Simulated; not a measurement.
# Gd2S4, a composed functional: a self-consistent calculation at fixed positions

Program: an electronic-structure code (development build), plane waves with its own PAW datasets. The cell matches entry 4343635 of the Crystallography Open Database, at 1.009 times its volume per atom.

## Input

Lengths are in Å, energies in eV and positions fractional. Keys for the starting density, mixing and convergence are left out.

```yaml
crystal:
  lattice:
    - [0.0, 3.952976, 3.952976]
    - [3.952976, 0.0, 3.952976]
    - [3.952976, 3.952976, 0.0]
  atoms:
    - { symbol: Gd, position: [0.0, 0.0, 0.0] }
    - { symbol: Gd, position: [0.25, 0.25, 0.25] }
    - { symbol: S, position: [0.625, 0.625, 0.625] }
    - { symbol: S, position: [0.125, 0.625, 0.625] }
    - { symbol: S, position: [0.625, 0.625, 0.125] }
    - { symbol: S, position: [0.625, 0.125, 0.625] }
kpoints:
  mp_grid: { grid: [4, 4, 4], shift: [0.0, 0.0, 0.0] }
magnetization:
  spin_polarized: false
scf:
  occupations: { method: fermi_dirac }
  lower_state_search: standard
hamiltonian:
  pseudopotentials: { kind: paw }
  xc: { exchange: r2scan, correlation: pbe }
basis:
  ecutwfc: 500
```

## Result

- Free energy: -22300.6469 eV per cell, -3716.7745 eV per atom (its zero depends on the PAW datasets)
- Energy extrapolated to zero smearing: -22300.5521 eV per cell
- Valence electrons: 60
- k-points at the start of the run: 36 (the crystal's symmetry wasn't imposed)
- Spin: not polarised

Electrons near each atom are the smooth valence density's integral over a sphere (radii in Å: Gd 1.40, S 1.32). The spheres may overlap, only waves up to 11 Å⁻¹ are summed, and the values aren't ionic charges.

| Atom | Electrons |
|---|---|
| Gd 1 | 15.81 |
| Gd 2 | 15.81 |
| S 3 | 5.22 |
| S 4 | 5.23 |
| S 5 | 5.23 |
| S 6 | 5.22 |

Long-wave Fourier components of the smooth valence density, as its integral over the cell times exp(-iG·r), in electrons:

| h k l | d, Å | Re | Im |
|---|---|---|---|
| 0 0 1 | 4.564 | 7.70 | -7.70 |
| 0 1 0 | 4.564 | 7.70 | -7.70 |
| 1 0 0 | 4.564 | 7.70 | -7.70 |
| 1 1 1 | 4.564 | 7.70 | 7.70 |
| 0 1 -1 | 2.795 | 19.7 | 0.00 |
| 1 0 -1 | 2.795 | 19.7 | 0.00 |
| 1 1 2 | 2.795 | 19.7 | 0.00 |
| 1 2 1 | 2.795 | 19.7 | 0.00 |
| 1 -1 0 | 2.795 | 19.7 | 0.00 |
| 2 1 1 | 2.795 | 19.7 | 0.00 |
| 0 1 2 | 2.384 | 10.8 | 10.8 |
| 0 2 1 | 2.384 | 10.8 | 10.8 |
| 1 0 2 | 2.384 | 10.8 | 10.8 |
| 1 2 2 | 2.384 | 10.8 | -10.8 |

This state isn't known to be the ground state.
